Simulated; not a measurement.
# KNdN2, PBE: a self-consistent calculation at fixed positions

Program: an electronic-structure code (development build), plane waves with its own PAW datasets. The cell is a known structure type with other elements put in, at an estimated volume. It was generated, and needn't be a real material.

## Input

Lengths are in Å, energies in eV and positions fractional. Keys for the starting density, mixing and convergence are left out.

```yaml
crystal:
  lattice:
    - [3.640047, 0.0, 0.0]
    - [-1.820024, 3.152379, 0.0]
    - [-1.820024, 1.050793, 6.135614]
  atoms:
    - { symbol: K, position: [0.0, 0.0, 0.0] }
    - { symbol: Nd, position: [0.5, 0.5, 0.5] }
    - { symbol: "N", position: [0.24, 0.76, 0.72] }
    - { symbol: "N", position: [0.76, 0.24, 0.28] }
kpoints:
  mp_grid: { grid: [6, 6, 3], shift: [0.5, 0.5, 0.5] }
magnetization:
  spin_polarized: false
scf:
  occupations: { method: cold, width: 0.1197 }
  lower_state_search: "off"
hamiltonian:
  pseudopotentials: { kind: paw }
  xc: pbe
basis:
  ecutwfc: 420
```

## Result

- Free energy: -9636.5630 eV per cell, -2409.1407 eV per atom (its zero depends on the PAW datasets)
- Energy extrapolated to zero smearing: -9636.5459 eV per cell
- Valence electrons: 33
- k-points at the start of the run: 33
- Spin: not polarised

Electrons near each atom are the smooth valence density's integral over a sphere (radii in Å: K 1.40, Nd 1.40, N 1.02). The spheres may overlap, only waves up to 11 Å⁻¹ are summed, and the values aren't ionic charges.

| Atom | Electrons |
|---|---|
| K 1 | 7.97 |
| Nd 2 | 11.55 |
| N 3 | 4.60 |
| N 4 | 4.60 |

Long-wave Fourier components of the smooth valence density, as its integral over the cell times exp(-iG·r), in electrons:

| h k l | d, Å | Re | Im |
|---|---|---|---|
| 0 0 1 | 6.136 | -5.46 | 0.00 |
| 0 1 0 | 3.107 | -1.04 | 0.00 |
| 1 0 0 | 3.107 | -1.04 | 0.00 |
| 1 -1 -1 | 3.107 | -1.04 | 0.00 |
| 0 0 2 | 3.068 | 5.37 | 0.00 |
| 0 1 1 | 2.982 | 4.67 | 0.00 |
| 1 0 -1 | 2.982 | 4.67 | 0.00 |
| 1 -1 0 | 2.982 | 4.67 | 0.00 |
| 0 1 -1 | 2.601 | 15.5 | 0.00 |
| 1 0 1 | 2.601 | 15.5 | 0.00 |
| 1 -1 -2 | 2.601 | 15.5 | 0.00 |
| 0 1 2 | 2.394 | 1.02 | 0.00 |
| 1 0 -2 | 2.394 | 1.02 | 0.00 |
| 1 -1 1 | 2.394 | 1.02 | 0.00 |

This state isn't known to be the ground state.
